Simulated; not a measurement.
# S2POBr2, PBEsol: a self-consistent calculation at fixed positions

Program: an electronic-structure code (development build), plane waves with its own PAW datasets. The cell is a crystal's, with a point defect. It was generated, and needn't be a real material.

## Input

Lengths are in Å, energies in eV and positions fractional. Keys for the starting density, mixing and convergence are left out.

```yaml
crystal:
  lattice:
    - [3.937909, -0.029736, -0.129111]
    - [-0.029736, 3.802164, -0.002289]
    - [-0.263717, -0.004675, 8.13197]
  atoms:
    - { symbol: S, position: [0.010179, 0.49511, 0.136508] }
    - { symbol: S, position: [0.487798, 0.019695, 0.8501] }
    - { symbol: P, position: [0.993647, 0.993288, 0.98902] }
    - { symbol: O, position: [0.505097, 0.504764, 0.001477] }
    - { symbol: Br, position: [0.020876, 0.48437, 0.671633] }
    - { symbol: Br, position: [0.492801, 0.004739, 0.328967] }
kpoints:
  mp_grid: { grid: [5, 5, 3], shift: [0.0, 0.5, 0.0] }
magnetization:
  spin_polarized: false
scf:
  occupations: { method: fermi_dirac }
  lower_state_search: "off"
hamiltonian:
  pseudopotentials: { kind: paw }
  xc: pbesol
basis:
  ecutwfc: 420
```

## Result

- Free energy: -8539.2013 eV per cell, -1423.2002 eV per atom (its zero depends on the PAW datasets)
- Energy extrapolated to zero smearing: -8539.1454 eV per cell
- Valence electrons: 37
- k-points at the start of the run: 38
- Spin: not polarised

Electrons near each atom are the smooth valence density's integral over a sphere (radii in Å: S 1.32, P 1.39, O 0.95, Br 1.40). The spheres may overlap, only waves up to 11 Å⁻¹ are summed, and the values aren't ionic charges.

| Atom | Electrons |
|---|---|
| S 1 | 5.14 |
| S 2 | 5.13 |
| P 3 | 4.68 |
| O 4 | 5.39 |
| Br 5 | 5.89 |
| Br 6 | 5.89 |

Long-wave Fourier components of the smooth valence density, as its integral over the cell times exp(-iG·r), in electrons:

| h k l | d, Å | Re | Im |
|---|---|---|---|
| 0 0 1 | 8.119 | 10.5 | 0.50 |
| 0 0 2 | 4.059 | 1.31 | 0.20 |
| 1 0 0 | 3.931 | -2.49 | -0.96 |
| 0 1 0 | 3.802 | -2.46 | -0.78 |
| 1 0 -1 | 3.632 | -2.57 | -1.55 |
| 1 0 1 | 3.451 | -2.02 | 1.99 |
| 0 1 -1 | 3.446 | -3.23 | 1.50 |
| 0 1 1 | 3.441 | -2.37 | -1.16 |
| 1 0 -2 | 2.921 | -2.16 | 9.14 |
| 0 1 -2 | 2.778 | -3.10 | -7.91 |
| 0 1 2 | 2.772 | -3.05 | 8.73 |
| 1 -1 0 | 2.754 | -3.35 | 0.14 |
| 1 0 2 | 2.736 | -2.56 | -7.09 |
| 1 1 0 | 2.712 | -3.27 | 0.05 |

This state isn't known to be the ground state.
